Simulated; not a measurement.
# Si4Dy2Mn4, PBE: a self-consistent calculation at fixed positions

Program: an electronic-structure code (development build), plane waves with its own PAW datasets. The cell is a known structure type with other elements put in, at an estimated volume. It was generated, and needn't be a real material.

## Input

Lengths are in Å, energies in eV and positions fractional. Keys for the starting density, mixing and convergence are left out.

```yaml
crystal:
  lattice:
    - [0.0, 4.05336943, 0.0]
    - [4.05336943, 0.0, 0.0]
    - [4.05336943, 4.05336943, -10.01527212]
  atoms:
    - { symbol: Si, position: [0.375, 0.375, 0.125], spin: 0.0 }
    - { symbol: Si, position: [0.375, 0.375, 0.625], spin: 0.0 }
    - { symbol: Si, position: [0.625, 0.625, 0.375], spin: 0.0 }
    - { symbol: Si, position: [0.625, 0.625, 0.875], spin: 0.0 }
    - { symbol: Dy, position: [0.0, 0.0, 0.0], spin: 5.0 }
    - { symbol: Dy, position: [0.0, 0.0, 0.5], spin: -5.0 }
    - { symbol: Mn, position: [0.75, 0.25, 0.25], spin: 4.5 }
    - { symbol: Mn, position: [0.75, 0.25, 0.75], spin: -4.5 }
    - { symbol: Mn, position: [0.25, 0.75, 0.25], spin: 4.5 }
    - { symbol: Mn, position: [0.25, 0.75, 0.75], spin: -4.5 }
kpoints:
  mp_grid: { grid: [5, 5, 2], shift: [0.5, 0.5, 0.0] }
magnetization:
  spin_polarized: true
scf:
  occupations: { method: fermi_dirac }
hamiltonian:
  pseudopotentials: { kind: paw }
  xc: pbe
basis:
  ecutwfc: 420
```

## Result

- Free energy: -39355.0773 eV per cell, -3935.5077 eV per atom (its zero depends on the PAW datasets)
- Energy extrapolated to zero smearing: -39354.8546 eV per cell
- Valence electrons: 116
- k-points at the start of the run: 26 (the crystal's symmetry wasn't imposed)
- Spin: collinear
- Total spin moment of the cell: about 0.0 μB

Electrons near each atom are the smooth valence density's integral over a sphere (radii in Å: Si 1.40, Dy 1.40, Mn 1.40). The spheres may overlap, only waves up to 11 Å⁻¹ are summed, and the values aren't ionic charges. The spin moments are the program's own, from other spheres that don't overlap.

| Atom | Electrons | Spin moment, μB |
|---|---|---|
| Si 1 | 3.73 | -0.07 |
| Si 2 | 3.73 | 0.07 |
| Si 3 | 3.73 | -0.06 |
| Si 4 | 3.73 | 0.06 |
| Dy 5 | 17.77 | 4.73 |
| Dy 6 | 17.77 | -4.73 |
| Mn 7 | 14.74 | 1.79 |
| Mn 8 | 14.73 | -1.90 |
| Mn 9 | 14.73 | 1.90 |
| Mn 10 | 14.74 | -1.79 |

Long-wave Fourier components of the smooth valence density, as its integral over the cell times exp(-iG·r), in electrons:

| h k l | d, Å | Re | Im |
|---|---|---|---|
| 0 0 2 | 5.008 | -19.2 | -0.01 |
| 0 1 0 | 3.757 | 23.8 | 0.00 |
| 0 1 2 | 3.757 | 23.8 | 0.00 |
| 1 0 0 | 3.757 | 23.8 | 0.00 |
| 1 0 2 | 3.757 | 23.8 | 0.00 |
| 1 1 2 | 2.866 | -12.4 | 0.00 |
| 1 -1 0 | 2.866 | -12.4 | 0.00 |
| 0 1 4 | 2.577 | 24.1 | -0.01 |
| 0 1 -2 | 2.577 | 24.1 | 0.01 |
| 1 0 4 | 2.577 | 24.1 | -0.01 |
| 1 0 -2 | 2.577 | 24.1 | 0.01 |
| 0 0 4 | 2.504 | 55.8 | -0.02 |
| 1 1 0 | 2.487 | 57.9 | 0.00 |
| 1 1 4 | 2.487 | 57.9 | 0.00 |

This state isn't known to be the ground state. An open f shell has many self-consistent states, and a run often ends in a higher one.
